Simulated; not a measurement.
# Sc3SnCl, PBE: a self-consistent calculation at fixed positions

Program: an electronic-structure code (development build), plane waves with its own PAW datasets. The cell is a known structure type with other elements put in, then strained and with its atoms displaced. It was generated, and needn't be a real material.

## Input

Lengths are in Å, energies in eV and positions fractional. Keys for the starting density, mixing and convergence are left out.

```yaml
crystal:
  lattice:
    - [4.695297, -0.007387, 0.001464]
    - [-0.007387, 4.684209, -0.021746]
    - [0.001464, -0.021746, 4.663875]
  atoms:
    - { symbol: Sc, position: [0.019015, 0.505638, 0.48182] }
    - { symbol: Sc, position: [0.473766, 0.987193, 0.464711] }
    - { symbol: Sc, position: [0.464707, 0.496886, 0.994234] }
    - { symbol: Sn, position: [0.9784, 0.06473, 0.97334] }
    - { symbol: Cl, position: [0.469122, 0.505743, 0.480248] }
kpoints:
  mp_grid: { grid: [4, 4, 4], shift: [0.0, 0.5, 0.5] }
magnetization:
  spin_polarized: false
scf:
  occupations: { method: fermi_dirac }
  lower_state_search: "off"
hamiltonian:
  pseudopotentials: { kind: paw }
  xc: pbe
basis:
  ecutwfc: 420
```

## Result

- Free energy: -13513.0051 eV per cell, -2702.6010 eV per atom (its zero depends on the PAW datasets)
- Energy extrapolated to zero smearing: -13512.9123 eV per cell
- Valence electrons: 54
- k-points at the start of the run: 32
- Spin: not polarised

Electrons near each atom are the smooth valence density's integral over a sphere (radii in Å: Sc 1.40, Sn 1.40, Cl 1.28). The spheres may overlap, only waves up to 11 Å⁻¹ are summed, and the values aren't ionic charges.

| Atom | Electrons |
|---|---|
| Sc 1 | 9.96 |
| Sc 2 | 9.83 |
| Sc 3 | 9.86 |
| Sn 4 | 12.27 |
| Cl 5 | 6.88 |

Long-wave Fourier components of the smooth valence density, as its integral over the cell times exp(-iG·r), in electrons:

| h k l | d, Å | Re | Im |
|---|---|---|---|
| 1 0 0 | 4.695 | -2.43 | -3.85 |
| 0 1 0 | 4.684 | -3.62 | -3.35 |
| 0 0 1 | 4.664 | -2.54 | -1.36 |
| 1 -1 0 | 3.321 | 4.42 | 6.93 |
| 0 1 -1 | 3.320 | 4.41 | -5.42 |
| 1 1 0 | 3.311 | 5.61 | -0.67 |
| 1 0 1 | 3.310 | 4.98 | 4.81 |
| 1 0 -1 | 3.308 | 6.17 | -0.05 |
| 0 1 1 | 3.290 | 5.89 | -3.63 |
| 1 -1 1 | 2.714 | 19.8 | 7.02 |
| 1 1 -1 | 2.708 | 20.8 | -3.45 |
| 1 -1 -1 | 2.696 | 21.0 | 1.35 |
| 1 1 1 | 2.692 | 20.9 | 2.34 |
| 2 0 0 | 2.348 | 22.3 | 5.14 |

This state isn't known to be the ground state.
